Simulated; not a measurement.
# BiBrCs2Cl6, a composed functional: a self-consistent calculation at fixed positions

Program: an electronic-structure code (development build), plane waves with its own PAW datasets. The cell is a known structure type with other elements put in, at an estimated volume. It was generated, and needn't be a real material.

## Input

Lengths are in Å, energies in eV and positions fractional. Keys for the starting density, mixing and convergence are left out.

```yaml
crystal:
  lattice:
    - [0.0, 5.513693, 5.513693]
    - [5.513693, 0.0, 5.513693]
    - [5.513693, 5.513693, 0.0]
  atoms:
    - { symbol: Bi, position: [0.0, 0.0, 0.0] }
    - { symbol: Br, position: [0.5, 0.5, 0.5] }
    - { symbol: Cs, position: [0.75, 0.75, 0.75] }
    - { symbol: Cs, position: [0.25, 0.25, 0.25] }
    - { symbol: Cl, position: [0.7522, 0.7522, 0.2478] }
    - { symbol: Cl, position: [0.2478, 0.2478, 0.7522] }
    - { symbol: Cl, position: [0.2478, 0.7522, 0.7522] }
    - { symbol: Cl, position: [0.7522, 0.2478, 0.2478] }
    - { symbol: Cl, position: [0.7522, 0.2478, 0.7522] }
    - { symbol: Cl, position: [0.2478, 0.7522, 0.2478] }
kpoints:
  mp_grid: { grid: [3, 3, 3], shift: [0.0, 0.0, 0.0] }
magnetization:
  spin_polarized: false
scf:
  occupations: { method: fermi_dirac }
  lower_state_search: "off"
hamiltonian:
  pseudopotentials: { kind: paw }
  xc: { exchange: r2scan, correlation: pbe }
basis:
  ecutwfc: 500
```

## Result

- Free energy: -33086.9774 eV per cell, -3308.6977 eV per atom (its zero depends on the PAW datasets)
- Energy extrapolated to zero smearing: -33086.9189 eV per cell
- Valence electrons: 82
- k-points at the start of the run: 4
- Spin: not polarised

Electrons near each atom are the smooth valence density's integral over a sphere (radii in Å: Bi 1.40, Br 1.40, Cs 1.40, Cl 1.28). The spheres may overlap, only waves up to 11 Å⁻¹ are summed, and the values aren't ionic charges.

| Atom | Electrons |
|---|---|
| Bi 1 | 12.50 |
| Br 2 | 5.91 |
| Cs 3 | 6.68 |
| Cs 4 | 6.68 |
| Cl 5 | 6.19 |
| Cl 6 | 6.19 |
| Cl 7 | 6.19 |
| Cl 8 | 6.19 |
| Cl 9 | 6.19 |
| Cl 10 | 6.19 |

Long-wave Fourier components of the smooth valence density, as its integral over the cell times exp(-iG·r), in electrons:

| h k l | d, Å | Re | Im |
|---|---|---|---|
| 0 0 1 | 6.367 | 7.26 | 0.00 |
| 0 1 0 | 6.367 | 7.26 | 0.00 |
| 1 0 0 | 6.367 | 7.26 | 0.00 |
| 1 1 1 | 6.367 | 7.26 | 0.00 |
| 0 1 1 | 5.514 | 16.3 | 0.00 |
| 1 0 1 | 5.514 | 16.3 | 0.00 |
| 1 1 0 | 5.514 | 16.3 | 0.00 |
| 0 1 -1 | 3.899 | 13.3 | 0.00 |
| 1 0 -1 | 3.899 | 13.3 | 0.00 |
| 1 1 2 | 3.899 | 13.3 | 0.00 |
| 1 2 1 | 3.899 | 13.3 | 0.00 |
| 1 -1 0 | 3.899 | 13.3 | 0.00 |
| 2 1 1 | 3.899 | 13.3 | 0.00 |
| 0 1 2 | 3.325 | 5.15 | 0.00 |

This state isn't known to be the ground state.
